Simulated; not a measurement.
# Cl8Bi4Ag4S4, PBEsol: a self-consistent calculation at fixed positions

Program: an electronic-structure code (development build), plane waves with its own PAW datasets. The cell is strained, with displaced atoms. It was generated, and needn't be a real material.

## Input

Lengths are in Å, energies in eV and positions fractional. Keys for the starting density, mixing and convergence are left out.

```yaml
crystal:
  lattice:
    - [8.404147, 0.079398, -0.284334]
    - [2.032496, -6.69758, 0.093406]
    - [0.315911, 0.211705, -8.972016]
  atoms:
    - { symbol: Cl, position: [0.1669, 0.30413, 0.437596] }
    - { symbol: Cl, position: [0.669418, 0.310679, 0.439459] }
    - { symbol: Cl, position: [0.331507, 0.685839, 0.932981] }
    - { symbol: Cl, position: [0.823367, 0.686069, 0.934178] }
    - { symbol: Cl, position: [0.330596, 0.690413, 0.560295] }
    - { symbol: Cl, position: [0.832265, 0.682799, 0.554148] }
    - { symbol: Cl, position: [0.165721, 0.314211, 0.060517] }
    - { symbol: Cl, position: [0.677502, 0.314186, 0.067077] }
    - { symbol: Bi, position: [0.151374, 0.413175, 0.747557] }
    - { symbol: Bi, position: [0.642754, 0.421409, 0.754274] }
    - { symbol: Bi, position: [0.358312, 0.584197, 0.253551] }
    - { symbol: Bi, position: [0.858498, 0.576686, 0.252472] }
    - { symbol: Ag, position: [0.008874, 0.992688, 0.50088] }
    - { symbol: Ag, position: [0.49882, 0.009128, 0.50476] }
    - { symbol: Ag, position: [0.001543, 0.001246, 0.003925] }
    - { symbol: Ag, position: [0.502026, 0.006317, 0.001155] }
    - { symbol: S, position: [0.458842, 0.15796, 0.747344] }
    - { symbol: S, position: [0.955891, 0.155472, 0.754576] }
    - { symbol: S, position: [0.036591, 0.841202, 0.253647] }
    - { symbol: S, position: [0.541207, 0.838165, 0.251925] }
kpoints:
  mp_grid: { grid: [3, 3, 2], shift: [0.0, 0.0, 0.5] }
magnetization:
  spin_polarized: false
scf:
  occupations: { method: methfessel_paxton, width: 0.0486 }
  lower_state_search: "off"
hamiltonian:
  pseudopotentials: { kind: paw }
  xc: pbesol
basis:
  ecutwfc: 420
```

## Result

- Free energy: -91094.3349 eV per cell, -4554.7167 eV per atom (its zero depends on the PAW datasets)
- Energy extrapolated to zero smearing: -91094.3349 eV per cell
- Valence electrons: 216
- k-points at the start of the run: 9
- Spin: not polarised

Electrons near each atom are the smooth valence density's integral over a sphere (radii in Å: Cl 1.28, Bi 1.40, Ag 1.40, S 1.32). The spheres may overlap, only waves up to 11 Å⁻¹ are summed, and the values aren't ionic charges.

| Atom | Electrons |
|---|---|
| Cl 1 | 6.13 |
| Cl 2 | 6.13 |
| Cl 3 | 6.12 |
| Cl 4 | 6.12 |
| Cl 5 | 6.13 |
| Cl 6 | 6.14 |
| Cl 7 | 6.13 |
| Cl 8 | 6.13 |
| Bi 9 | 12.51 |
| Bi 10 | 12.50 |
| Bi 11 | 12.52 |
| Bi 12 | 12.52 |
| Ag 13 | 18.00 |
| Ag 14 | 18.02 |
| Ag 15 | 17.92 |
| Ag 16 | 17.89 |
| S 17 | 5.33 |
| S 18 | 5.26 |
| S 19 | 5.29 |
| S 20 | 5.26 |

Long-wave Fourier components of the smooth valence density, as its integral over the cell times exp(-iG·r), in electrons:

| h k l | d, Å | Re | Im |
|---|---|---|---|
| 0 0 1 | 8.949 | -0.86 | -0.07 |
| 1 0 0 | 8.046 | -0.28 | -0.85 |
| 0 1 0 | 6.711 | 17.3 | -1.37 |
| 1 0 1 | 6.235 | 0.80 | 0.19 |
| 1 1 0 | 6.068 | 0.39 | -0.35 |
| 1 0 -1 | 5.759 | -0.92 | 3.37 |
| 0 1 -1 | 5.495 | -22.9 | -1.36 |
| 0 1 1 | 5.252 | 22.2 | -0.73 |
| 1 1 1 | 5.063 | -0.28 | -1.34 |
| 1 1 -1 | 4.982 | 1.06 | 0.07 |
| 1 -1 0 | 4.558 | 0.55 | -2.62 |
| 0 0 2 | 4.474 | 32.5 | 0.01 |
| 1 -1 1 | 4.194 | 0.02 | 3.29 |
| 1 0 2 | 4.050 | 0.23 | -0.48 |

This state isn't known to be the ground state.
